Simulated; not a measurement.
# Cl8Ga2Sc3Na, a composed functional: a self-consistent calculation at fixed positions

Program: an electronic-structure code (development build), plane waves with its own PAW datasets. The cell is a known structure type with other elements put in, then strained and with its atoms displaced. It was generated, and needn't be a real material.

## Input

Lengths are in Å, energies in eV and positions fractional. Keys for the starting density, mixing and convergence are left out.

```yaml
crystal:
  lattice:
    - [7.929681, -0.116392, -0.040661]
    - [-4.065639, 7.023489, -0.141559]
    - [-0.032771, -0.150662, 6.413423]
  atoms:
    - { symbol: Cl, position: [0.333925, 0.639104, 0.783072] }
    - { symbol: Cl, position: [0.695944, 0.305588, 0.219981] }
    - { symbol: Cl, position: [0.664837, 0.823963, 0.256073] }
    - { symbol: Cl, position: [0.164146, 0.85476, 0.224913] }
    - { symbol: Cl, position: [0.218519, 0.369777, 0.229372] }
    - { symbol: Cl, position: [0.83196, 0.615214, 0.760422] }
    - { symbol: Cl, position: [0.800951, 0.174562, 0.733411] }
    - { symbol: Cl, position: [0.362627, 0.187947, 0.788201] }
    - { symbol: Ga, position: [0.334408, 0.692501, 0.411918] }
    - { symbol: Ga, position: [0.67112, 0.386936, 0.585328] }
    - { symbol: Sc, position: [0.487912, 0.993836, 0.967593] }
    - { symbol: Sc, position: [0.012897, 0.512534, 0.972941] }
    - { symbol: Sc, position: [0.469322, 0.459086, 0.0434] }
    - { symbol: Na, position: [0.033443, 0.013915, 0.46638] }
kpoints:
  mp_grid: { grid: [3, 3, 3], shift: [0.0, 0.5, 0.0] }
magnetization:
  spin_polarized: false
scf:
  occupations: { method: fermi_dirac, width: 0.0637 }
  lower_state_search: "off"
hamiltonian:
  pseudopotentials: { kind: paw }
  xc: { exchange: r2scan, correlation: pbe }
basis:
  ecutwfc: 500
```

## Result

- Free energy: -24173.3362 eV per cell, -1726.6669 eV per atom (its zero depends on the PAW datasets)
- Energy extrapolated to zero smearing: -24173.2594 eV per cell
- Valence electrons: 124
- k-points at the start of the run: 14
- Spin: not polarised

Electrons near each atom are the smooth valence density's integral over a sphere (radii in Å: Cl 1.28, Ga 1.40, Sc 1.40, Na 1.40). The spheres may overlap, only waves up to 11 Å⁻¹ are summed, and the values aren't ionic charges.

| Atom | Electrons |
|---|---|
| Cl 1 | 6.35 |
| Cl 2 | 6.32 |
| Cl 3 | 6.27 |
| Cl 4 | 6.29 |
| Cl 5 | 6.44 |
| Cl 6 | 6.58 |
| Cl 7 | 6.27 |
| Cl 8 | 6.35 |
| Ga 9 | 11.88 |
| Ga 10 | 12.52 |
| Sc 11 | 9.42 |
| Sc 12 | 9.51 |
| Sc 13 | 9.76 |
| Na 14 | 8.19 |

Long-wave Fourier components of the smooth valence density, as its integral over the cell times exp(-iG·r), in electrons:

| h k l | d, Å | Re | Im |
|---|---|---|---|
| 1 -1 0 | 6.977 | -13.9 | -5.15 |
| 0 1 0 | 6.957 | -17.4 | -0.98 |
| 1 0 0 | 6.802 | -16.0 | -3.94 |
| 0 0 1 | 6.408 | 4.47 | -1.24 |
| 0 1 -1 | 4.828 | -16.4 | 0.93 |
| 1 -1 1 | 4.752 | 3.08 | -6.41 |
| 1 0 -1 | 4.742 | 4.92 | -3.99 |
| 1 -1 -1 | 4.688 | -19.1 | 6.85 |
| 0 1 1 | 4.607 | 4.42 | -7.95 |
| 1 0 1 | 4.590 | -18.3 | -4.71 |
| 1 -2 0 | 4.056 | 18.6 | 7.54 |
| 2 -1 0 | 3.963 | 18.4 | -5.68 |
| 1 1 0 | 3.953 | 19.7 | -0.59 |
| 2 -2 0 | 3.488 | 2.04 | -4.83 |

This state isn't known to be the ground state.
